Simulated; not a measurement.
# O3TiLa, ωPBEh: a self-consistent calculation at fixed positions

Program: an electronic-structure code (development build), plane waves with its own PAW datasets. The cell matches entry 4124868 of the Crystallography Open Database, at 1.004 times its volume per atom.

## Input

Lengths are in Å, energies in eV and positions fractional. Keys for the starting density, mixing and convergence are left out.

```yaml
crystal:
  lattice:
    - [3.925509, 0.0, 0.0]
    - [0.0, 3.925509, 0.0]
    - [0.0, 0.0, 3.925509]
  atoms:
    - { symbol: O, position: [0.5, 0.5, 0.0] }
    - { symbol: O, position: [0.0, 0.5, 0.5] }
    - { symbol: O, position: [0.5, 0.0, 0.5] }
    - { symbol: Ti, position: [0.5, 0.5, 0.5], spin: 1.0 }
    - { symbol: La, position: [0.0, 0.0, 0.0] }
kpoints:
  mp_grid: { grid: [3, 3, 3], shift: [0, 0, 0] }
magnetization:
  spin_polarized: true
scf:
  occupations: { method: fermi_dirac, width: 0.0486 }
hamiltonian:
  pseudopotentials: { kind: paw }
  xc: wpbeh
basis:
  ecutwfc: 420
```

## Result

The hybrid ran on the mesh above. Its free energy and density were then corrected to a 5×5×5 mesh, by adding the change that a PBE run showed between the two meshes.

- Free energy: -10461.2460 eV per cell, -2092.2492 eV per atom (its zero depends on the PAW datasets)
- Valence electrons: 41
- Spin: collinear
- Total spin moment of the cell: about -0.2 μB

Electrons near each atom are the smooth valence density's integral over a sphere (radii in Å: O 0.95, Ti 1.40, La 1.40). The spheres may overlap, only waves up to 11 Å⁻¹ are summed, and the values aren't ionic charges. The spin moments are the program's own, from other spheres that don't overlap.

| Atom | Electrons | Spin moment, μB |
|---|---|---|
| O 1 | 5.79 | 0.00 |
| O 2 | 5.79 | -0.01 |
| O 3 | 5.79 | 0.00 |
| Ti 4 | 12.13 | -0.12 |
| La 5 | 8.05 | -0.01 |

Long-wave Fourier components of the smooth valence density, as its integral over the cell times exp(-iG·r), in electrons:

| h k l | d, Å | Re | Im |
|---|---|---|---|
| 0 0 1 | 3.925 | -8.07 | 0.00 |
| 0 1 0 | 3.925 | -8.07 | 0.00 |
| 1 0 0 | 3.925 | -8.06 | 0.00 |
| 0 1 1 | 2.776 | 5.95 | 0.00 |
| 0 1 -1 | 2.776 | 5.89 | 0.00 |
| 1 0 1 | 2.776 | 5.91 | 0.00 |
| 1 0 -1 | 2.776 | 5.91 | 0.00 |
| 1 1 0 | 2.776 | 5.91 | 0.00 |
| 1 -1 0 | 2.776 | 5.91 | 0.00 |
| 1 1 1 | 2.266 | 7.33 | 0.00 |
| 1 1 -1 | 2.266 | 7.35 | 0.00 |
| 1 -1 1 | 2.266 | 7.35 | 0.00 |
| 1 -1 -1 | 2.266 | 7.33 | 0.00 |
| 0 0 2 | 1.963 | 14.8 | 0.00 |

This state isn't known to be the ground state. A hybrid can settle in a wrong state on a partly filled d or f shell, so these values are doubtful.
